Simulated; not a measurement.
# Cr2Sr2Ni2, a composed functional: a self-consistent calculation at fixed positions

Program: an electronic-structure code (development build), plane waves with its own PAW datasets. The cell is a known structure type with other elements put in, at an estimated volume. It was generated, and needn't be a real material.

## Input

Lengths are in Å, energies in eV and positions fractional. Keys for the starting density, mixing and convergence are left out.

```yaml
crystal:
  lattice:
    - [4.31173715, 0.0, 0.0]
    - [0.0, 4.31173715, 0.0]
    - [0.0, 0.0, 7.17695526]
  atoms:
    - { symbol: Cr, position: [0.75, 0.25, 0.5], spin: 3.0 }
    - { symbol: Cr, position: [0.25, 0.75, 0.5], spin: -3.0 }
    - { symbol: Sr, position: [0.25, 0.25, 0.1702], spin: 0.0 }
    - { symbol: Sr, position: [0.75, 0.75, 0.8298], spin: 0.0 }
    - { symbol: Ni, position: [0.25, 0.25, 0.7145], spin: 2.0 }
    - { symbol: Ni, position: [0.75, 0.75, 0.2855], spin: -2.0 }
kpoints:
  mp_grid: { grid: [4, 4, 3], shift: [0, 0, 0] }
magnetization:
  spin_polarized: true
scf:
  occupations: { method: fermi_dirac }
hamiltonian:
  pseudopotentials: { kind: paw }
  xc:
    exchange: pbe
    correlation: pbe
    exx: { coeff: 0.368, omega: 0.265 }
basis:
  ecutwfc: 420
```

## Result

- Free energy: -25522.4373 eV per cell, -4253.7396 eV per atom (its zero depends on the PAW datasets)
- Energy extrapolated to zero smearing: -25522.3913 eV per cell
- Valence electrons: 84
- k-points at the start of the run: 18
- Spin: collinear
- Total spin moment of the cell: about 0.0 μB

Electrons near each atom are the smooth valence density's integral over a sphere (radii in Å: Cr 1.40, Sr 1.40, Ni 1.38). The spheres may overlap, only waves up to 11 Å⁻¹ are summed, and the values aren't ionic charges. The spin moments are the program's own, from other spheres that don't overlap.

| Atom | Electrons | Spin moment, μB |
|---|---|---|
| Cr 1 | 13.16 | 3.95 |
| Cr 2 | 13.16 | -3.95 |
| Sr 3 | 8.10 | 0.03 |
| Sr 4 | 8.10 | -0.03 |
| Ni 5 | 17.43 | 0.97 |
| Ni 6 | 17.43 | -0.97 |

Long-wave Fourier components of the smooth valence density, as its integral over the cell times exp(-iG·r), in electrons:

| h k l | d, Å | Re | Im |
|---|---|---|---|
| 0 0 1 | 7.177 | -25.4 | 0.00 |
| 0 1 1 | 3.696 | 19.0 | 0.00 |
| 0 1 -1 | 3.696 | -19.0 | 0.00 |
| 1 0 1 | 3.696 | 18.9 | 0.00 |
| 1 0 -1 | 3.696 | -18.9 | 0.00 |
| 0 0 2 | 3.588 | -11.7 | 0.00 |
| 1 1 0 | 3.049 | -17.8 | 0.00 |
| 1 -1 0 | 3.049 | 17.8 | 0.00 |
| 1 1 1 | 2.806 | -16.3 | 0.00 |
| 1 1 -1 | 2.806 | -16.3 | 0.00 |
| 1 -1 1 | 2.806 | 16.3 | 0.00 |
| 1 -1 -1 | 2.806 | 16.3 | 0.00 |
| 0 1 2 | 2.758 | -18.2 | 0.00 |
| 0 1 -2 | 2.758 | 18.2 | 0.00 |

This state isn't known to be the ground state.
